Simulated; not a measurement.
# LaO6N3, r2SCAN: a self-consistent calculation at fixed positions

Program: an electronic-structure code (development build), plane waves with its own PAW datasets. The cell matches entry 2203238 of the Crystallography Open Database, at 0.984 times its volume per atom.

## Input

Lengths are in Å, energies in eV and positions fractional. Keys for the starting density, mixing and convergence are left out.

```yaml
crystal:
  lattice:
    - [5.28308396, 3.05018946, 1.35787781]
    - [-5.28308396, 3.05018946, 1.35787781]
    - [0.0, -6.10037893, 1.35787781]
  atoms:
    - { symbol: La, position: [0.2723, 0.2723, 0.2723] }
    - { symbol: O, position: [0.5591, 0.15312, 0.15308] }
    - { symbol: O, position: [0.15308, 0.5591, 0.15312] }
    - { symbol: O, position: [0.15312, 0.15308, 0.5591] }
    - { symbol: O, position: [0.6049, 0.86067, 0.86063] }
    - { symbol: O, position: [0.86063, 0.6049, 0.86067] }
    - { symbol: O, position: [0.86067, 0.86063, 0.6049] }
    - { symbol: "N", position: [0.4255, 0.88584, 0.88586] }
    - { symbol: "N", position: [0.88586, 0.4255, 0.88584] }
    - { symbol: "N", position: [0.88584, 0.88586, 0.4255] }
kpoints:
  mp_grid: { grid: [5, 5, 5], shift: [0.0, 0.0, 0.0] }
magnetization:
  spin_polarized: false
scf:
  occupations: { method: tetrahedron }
  lower_state_search: "off"
hamiltonian:
  pseudopotentials: { kind: paw }
  xc: r2scan
basis:
  ecutwfc: 500
```

## Result

- Free energy: -10824.5257 eV per cell, -1082.4526 eV per atom (its zero depends on the PAW datasets)
- Valence electrons: 62
- k-points at the start of the run: 23
- Spin: not polarised

Electrons near each atom are the smooth valence density's integral over a sphere (radii in Å: La 1.40, O 0.95, N 1.02). The spheres may overlap, only waves up to 11 Å⁻¹ are summed, and the values aren't ionic charges.

| Atom | Electrons |
|---|---|
| La 1 | 8.11 |
| O 2 | 6.05 |
| O 3 | 6.05 |
| O 4 | 6.05 |
| O 5 | 6.01 |
| O 6 | 6.01 |
| O 7 | 6.01 |
| N 8 | 6.08 |
| N 9 | 6.08 |
| N 10 | 6.08 |

Long-wave Fourier components of the smooth valence density, as its integral over the cell times exp(-iG·r), in electrons:

| h k l | d, Å | Re | Im |
|---|---|---|---|
| 0 1 -1 | 5.283 | 4.90 | 0.00 |
| 1 0 -1 | 5.283 | 4.90 | 0.00 |
| 1 -1 0 | 5.283 | 4.90 | 0.00 |
| 0 0 1 | 3.721 | 4.77 | 2.13 |
| 0 1 0 | 3.721 | 4.77 | 2.13 |
| 1 0 0 | 3.721 | 4.77 | 2.13 |
| 1 1 -2 | 3.050 | -9.73 | 2.93 |
| 1 -2 1 | 3.050 | -9.73 | 2.93 |
| 2 -1 -1 | 3.050 | -9.73 | -2.93 |
| 1 1 -1 | 3.042 | -19.4 | 0.30 |
| 1 -1 1 | 3.042 | -19.4 | 0.30 |
| 1 -1 -1 | 3.042 | -19.4 | -0.30 |
| 0 2 -2 | 2.642 | 14.0 | -0.01 |
| 2 0 -2 | 2.642 | 14.0 | 0.01 |

This state isn't known to be the ground state.
